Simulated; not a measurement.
# Cd8Cl4P4, r2SCAN: a self-consistent calculation at fixed positions

Program: an electronic-structure code (development build), plane waves with its own PAW datasets. The cell is a known structure type with other elements put in, at an estimated volume. It was generated, and needn't be a real material.

## Input

Lengths are in Å, energies in eV and positions fractional. Keys for the starting density, mixing and convergence are left out.

```yaml
crystal:
  lattice:
    - [6.972612, 0.0, 0.0]
    - [0.0, 8.400765, 0.0]
    - [0.0, 0.0, 6.748789]
  atoms:
    - { symbol: Cd, position: [0.37743, 0.32463, 0.67579] }
    - { symbol: Cd, position: [0.62257, 0.67537, 0.17579] }
    - { symbol: Cd, position: [0.12257, 0.82463, 0.17579] }
    - { symbol: Cd, position: [0.87743, 0.17537, 0.67579] }
    - { symbol: Cd, position: [0.02889, 0.44746, 0.32418] }
    - { symbol: Cd, position: [0.97111, 0.55254, 0.82418] }
    - { symbol: Cd, position: [0.47111, 0.94746, 0.82418] }
    - { symbol: Cd, position: [0.52889, 0.05254, 0.32418] }
    - { symbol: Cl, position: [0.5814, 0.6222, 0.6244] }
    - { symbol: Cl, position: [0.4186, 0.3778, 0.1244] }
    - { symbol: Cl, position: [0.9186, 0.1222, 0.1244] }
    - { symbol: Cl, position: [0.0814, 0.8778, 0.6244] }
    - { symbol: P, position: [0.0762, 0.3734, 0.6245] }
    - { symbol: P, position: [0.9238, 0.6266, 0.1245] }
    - { symbol: P, position: [0.4238, 0.8734, 0.1245] }
    - { symbol: P, position: [0.5762, 0.1266, 0.6245] }
kpoints:
  mp_grid: { grid: [3, 2, 3], shift: [0.0, 0.0, 0.5] }
magnetization:
  spin_polarized: false
scf:
  occupations: { method: fermi_dirac, width: 0.1365 }
  lower_state_search: "off"
hamiltonian:
  pseudopotentials: { kind: paw }
  xc: r2scan
basis:
  ecutwfc: 500
```

## Result

- Free energy: -73516.8832 eV per cell, -4594.8052 eV per atom (its zero depends on the PAW datasets)
- Energy extrapolated to zero smearing: -73516.8832 eV per cell
- Valence electrons: 208
- k-points at the start of the run: 8
- Spin: not polarised

Electrons near each atom are the smooth valence density's integral over a sphere (radii in Å: Cd 1.40, Cl 1.28, P 1.39). The spheres may overlap, only waves up to 11 Å⁻¹ are summed, and the values aren't ionic charges.

| Atom | Electrons |
|---|---|
| Cd 1 | 19.11 |
| Cd 2 | 19.11 |
| Cd 3 | 19.11 |
| Cd 4 | 19.11 |
| Cd 5 | 19.19 |
| Cd 6 | 19.19 |
| Cd 7 | 19.19 |
| Cd 8 | 19.19 |
| Cl 9 | 6.17 |
| Cl 10 | 6.17 |
| Cl 11 | 6.17 |
| Cl 12 | 6.17 |
| P 13 | 5.78 |
| P 14 | 5.78 |
| P 15 | 5.78 |
| P 16 | 5.78 |

Long-wave Fourier components of the smooth valence density, as its integral over the cell times exp(-iG·r), in electrons:

| h k l | d, Å | Re | Im |
|---|---|---|---|
| 1 1 0 | 5.365 | -36.9 | 0.00 |
| 1 -1 0 | 5.365 | -36.9 | 0.00 |
| 0 1 1 | 5.261 | 31.2 | 33.9 |
| 0 1 -1 | 5.261 | -31.2 | 33.9 |
| 0 2 0 | 4.200 | 13.1 | 0.00 |
| 1 1 1 | 4.200 | -6.08 | -11.8 |
| 1 1 -1 | 4.200 | 6.08 | -11.8 |
| 1 -1 1 | 4.200 | -6.08 | -11.8 |
| 1 -1 -1 | 4.200 | 6.08 | -11.8 |
| 1 2 0 | 3.598 | 53.5 | 0.00 |
| 1 -2 0 | 3.598 | -53.5 | 0.00 |
| 2 0 0 | 3.486 | 71.2 | 0.00 |
| 0 0 2 | 3.374 | -68.3 | -26.1 |
| 2 1 0 | 3.220 | 47.6 | 0.00 |

This state isn't known to be the ground state.
